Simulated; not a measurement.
# Rb2Cu4Cl6, r2SCAN: a self-consistent calculation at fixed positions

Program: an electronic-structure code (development build), plane waves with its own PAW datasets. The cell is a known structure type with other elements put in, then strained and with its atoms displaced. It was generated, and needn't be a real material.

## Input

Lengths are in Å, energies in eV and positions fractional. Keys for the starting density, mixing and convergence are left out.

```yaml
crystal:
  lattice:
    - [4.586705, 5.728686, 0.013975]
    - [4.576073, -5.72019, -0.035059]
    - [0.012419, -0.023077, -5.413454]
  atoms:
    - { symbol: Rb, position: [0.705198, 0.314306, 0.731508] }
    - { symbol: Rb, position: [0.32876, 0.674168, 0.291337] }
    - { symbol: Cu, position: [0.811678, 0.872829, 0.024233] }
    - { symbol: Cu, position: [0.213925, 0.17434, 0.515554] }
    - { symbol: Cu, position: [0.151196, 0.169016, 0.970633] }
    - { symbol: Cu, position: [0.845114, 0.856123, 0.502868] }
    - { symbol: Cl, position: [0.125602, 0.912172, 0.709265] }
    - { symbol: Cl, position: [0.880341, 0.111278, 0.240782] }
    - { symbol: Cl, position: [0.574174, 0.831502, 0.761555] }
    - { symbol: Cl, position: [0.368869, 0.105556, 0.253754] }
    - { symbol: Cl, position: [0.809119, 0.583997, 0.216639] }
    - { symbol: Cl, position: [0.199854, 0.43597, 0.703723] }
kpoints:
  mp_grid: { grid: [3, 3, 4], shift: [0.5, 0.5, 0.5] }
magnetization:
  spin_polarized: false
scf:
  occupations: { method: fermi_dirac }
  lower_state_search: "off"
hamiltonian:
  pseudopotentials: { kind: paw }
  xc: r2scan
basis:
  ecutwfc: 500
```

## Result

- Free energy: -39594.3425 eV per cell, -3299.5285 eV per atom (its zero depends on the PAW datasets)
- Energy extrapolated to zero smearing: -39594.3425 eV per cell
- Valence electrons: 136
- k-points at the start of the run: 18
- Spin: not polarised

Electrons near each atom are the smooth valence density's integral over a sphere (radii in Å: Rb 1.40, Cu 1.40, Cl 1.28). The spheres may overlap, only waves up to 11 Å⁻¹ are summed, and the values aren't ionic charges.

| Atom | Electrons |
|---|---|
| Rb 1 | 7.45 |
| Rb 2 | 7.48 |
| Cu 3 | 18.85 |
| Cu 4 | 19.32 |
| Cu 5 | 18.55 |
| Cu 6 | 18.55 |
| Cl 7 | 6.40 |
| Cl 8 | 6.42 |
| Cl 9 | 6.30 |
| Cl 10 | 6.53 |
| Cl 11 | 6.26 |
| Cl 12 | 6.32 |

Long-wave Fourier components of the smooth valence density, as its integral over the cell times exp(-iG·r), in electrons:

| h k l | d, Å | Re | Im |
|---|---|---|---|
| 1 0 0 | 7.160 | 29.0 | -2.09 |
| 0 1 0 | 7.147 | 41.1 | -3.29 |
| 1 -1 0 | 5.724 | 61.2 | 6.89 |
| 0 0 1 | 5.413 | -4.20 | 2.37 |
| 1 1 0 | 4.581 | -26.3 | 0.44 |
| 0 1 1 | 4.334 | 9.32 | -1.32 |
| 1 0 -1 | 4.322 | -3.14 | 7.88 |
| 1 0 1 | 4.314 | 8.20 | 9.52 |
| 0 1 -1 | 4.297 | -4.95 | -0.53 |
| 1 -1 -1 | 3.950 | 0.70 | 7.75 |
| 1 -1 1 | 3.916 | -0.76 | 10.9 |
| 2 0 0 | 3.580 | -47.2 | 6.60 |
| 0 2 0 | 3.574 | -21.1 | 2.75 |
| 2 -1 0 | 3.525 | 25.9 | -1.35 |

This state isn't known to be the ground state.
